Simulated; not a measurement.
# S4Nb2, PBE with spin-orbit coupling: a self-consistent calculation at fixed positions

Program: an electronic-structure code (development build), plane waves with its own PAW datasets. The cell matches entry 1533481 of the Crystallography Open Database, at 0.984 times its volume per atom.

## Input

Lengths are in Å, energies in eV and positions fractional. Keys for the starting density, mixing and convergence are left out.

```yaml
crystal:
  lattice:
    - [6.641322, 0.0, 0.0]
    - [1.660331, -2.911421, 0.0]
    - [0.0, 0.0, -14.853968]
  atoms:
    - { symbol: S, position: [0.1335, 0.466, 0.3952] }
    - { symbol: S, position: [0.6335, 0.466, 0.3952] }
    - { symbol: S, position: [0.1335, 0.466, 0.6048] }
    - { symbol: S, position: [0.6335, 0.466, 0.6048] }
    - { symbol: Nb, position: [0.466, 0.136, 0.5], spin: 1, spin_axis: [0.0, 0.0, -1.0] }
    - { symbol: Nb, position: [0.966, 0.136, 0.5], spin: -1, spin_axis: [0.0, 0.0, -1.0] }
kpoints:
  mp_grid: { grid: [3, 6, 2], shift: [0.0, 0.5, 0.0] }
magnetization:
  noncollinear: true
  spin_orbit: true
scf:
  occupations: { method: fermi_dirac }
hamiltonian:
  pseudopotentials: { kind: paw_fr }
  xc: pbe
basis:
  ecutwfc: 420
```

## Result

- Free energy: -12721.2544 eV per cell, -2120.2091 eV per atom (its zero depends on the PAW datasets)
- Energy extrapolated to zero smearing: -12721.1790 eV per cell
- Valence electrons: 50
- k-points at the start of the run: 18
- Spin: spinor wavefunctions, with every site's spin moment under 0.01 μB

Electrons near each atom are the smooth valence density's integral over a sphere (radii in Å: S 1.32, Nb 1.40). The spheres may overlap, only waves up to 11 Å⁻¹ are summed, and the values aren't ionic charges.

| Atom | Electrons |
|---|---|
| S 1 | 5.42 |
| S 2 | 5.42 |
| S 3 | 5.42 |
| S 4 | 5.42 |
| Nb 5 | 11.46 |
| Nb 6 | 11.46 |

Long-wave Fourier components of the smooth valence density, as the integral over the cell of the density times exp(-iG·r), in electrons:

| h k l | d, Å | Re | Im |
|---|---|---|---|
| 0 0 1 | 14.854 | -43.4 | 0.00 |
| 0 0 2 | 7.427 | 28.1 | 0.00 |
| 0 0 3 | 4.951 | -12.8 | 0.00 |
| 0 0 4 | 3.713 | 4.36 | 0.00 |
| 0 0 5 | 2.971 | -3.14 | 0.00 |
| 0 1 0 | 2.911 | -1.22 | -12.0 |
| 2 1 0 | 2.885 | 10.7 | 4.43 |
| 2 0 0 | 2.885 | 10.7 | -4.43 |
| 0 1 1 | 2.857 | -0.87 | 11.3 |
| 0 1 -1 | 2.857 | -0.87 | 11.3 |
| 2 1 1 | 2.832 | -10.7 | -2.27 |
| 2 1 -1 | 2.832 | -10.7 | -2.27 |
| 2 0 1 | 2.832 | -10.7 | 2.27 |
| 2 0 -1 | 2.832 | -10.7 | 2.27 |

This state isn't known to be the ground state.
